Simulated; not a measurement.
# TlAg2PS4, a composed functional: a self-consistent calculation at fixed positions

Program: an electronic-structure code (development build), plane waves with its own PAW datasets. The cell is a known structure type with other elements put in, at an estimated volume, with no exact symmetry. It was generated, and needn't be a real material.

## Input

Lengths are in Å, energies in eV and positions fractional. Keys for the starting density, mixing and convergence are left out.

```yaml
crystal:
  lattice:
    - [-3.20983025, 3.24542931, 4.09417004]
    - [3.16047965, -3.1426941, 3.97042208]
    - [3.3395703, 3.27243315, -4.01057736]
  atoms:
    - { symbol: Tl, position: [0.506475, 0.507295, 0.011225] }
    - { symbol: Ag, position: [0.75175, 0.26394, 0.499565] }
    - { symbol: Ag, position: [0.245212, 0.74491, 0.494674] }
    - { symbol: P, position: [0.007179, 0.004305, 0.002154] }
    - { symbol: S, position: [0.324942, 0.319852, 0.360962] }
    - { symbol: S, position: [0.679746, 0.03499, 0.997055] }
    - { symbol: S, position: [0.967259, 0.956418, 0.64553] }
    - { symbol: S, position: [0.049538, 0.670706, 0.002001] }
kpoints:
  mp_grid: { grid: [4, 4, 4], shift: [0.5, 0.5, 0.5] }
magnetization:
  spin_polarized: false
scf:
  occupations: { method: fermi_dirac }
  lower_state_search: "off"
hamiltonian:
  pseudopotentials: { kind: paw }
  xc: { exchange: r2scan, correlation: pbesol }
basis:
  ecutwfc: 500
```

## Result

- Free energy: -31096.7057 eV per cell, -3887.0882 eV per atom (its zero depends on the PAW datasets)
- Energy extrapolated to zero smearing: -31096.7057 eV per cell
- Valence electrons: 80
- k-points at the start of the run: 32
- Spin: not polarised

Electrons near each atom are the smooth valence density's integral over a sphere (radii in Å: Tl 1.40, Ag 1.40, P 1.39, S 1.32). The spheres may overlap, only waves up to 11 Å⁻¹ are summed, and the values aren't ionic charges.

| Atom | Electrons |
|---|---|
| Tl 1 | 11.17 |
| Ag 2 | 18.04 |
| Ag 3 | 18.08 |
| P 4 | 5.76 |
| S 5 | 5.60 |
| S 6 | 5.56 |
| S 7 | 5.62 |
| S 8 | 5.58 |

Long-wave Fourier components of the smooth valence density, as its integral over the cell times exp(-iG·r), in electrons:

| h k l | d, Å | Re | Im |
|---|---|---|---|
| 1 0 0 | 5.131 | -1.36 | -0.12 |
| 1 0 -1 | 5.091 | -2.05 | -0.66 |
| 0 1 0 | 5.026 | -4.05 | 0.55 |
| 0 1 -1 | 5.003 | -0.51 | -0.51 |
| 0 0 1 | 4.694 | -15.7 | -1.16 |
| 1 -1 0 | 4.510 | -16.0 | -1.18 |
| 1 1 -1 | 4.031 | -21.2 | 0.79 |
| 1 -1 1 | 3.256 | 28.4 | 1.48 |
| 1 -1 -1 | 3.248 | 28.4 | 1.45 |
| 1 1 0 | 3.072 | 34.1 | 7.62 |
| 2 0 -1 | 3.047 | 33.4 | -9.03 |
| 1 1 -2 | 3.044 | 33.7 | 7.46 |
| 0 2 -1 | 2.966 | 33.5 | -10.5 |
| 1 0 1 | 2.794 | -7.42 | 5.73 |

This state isn't known to be the ground state.
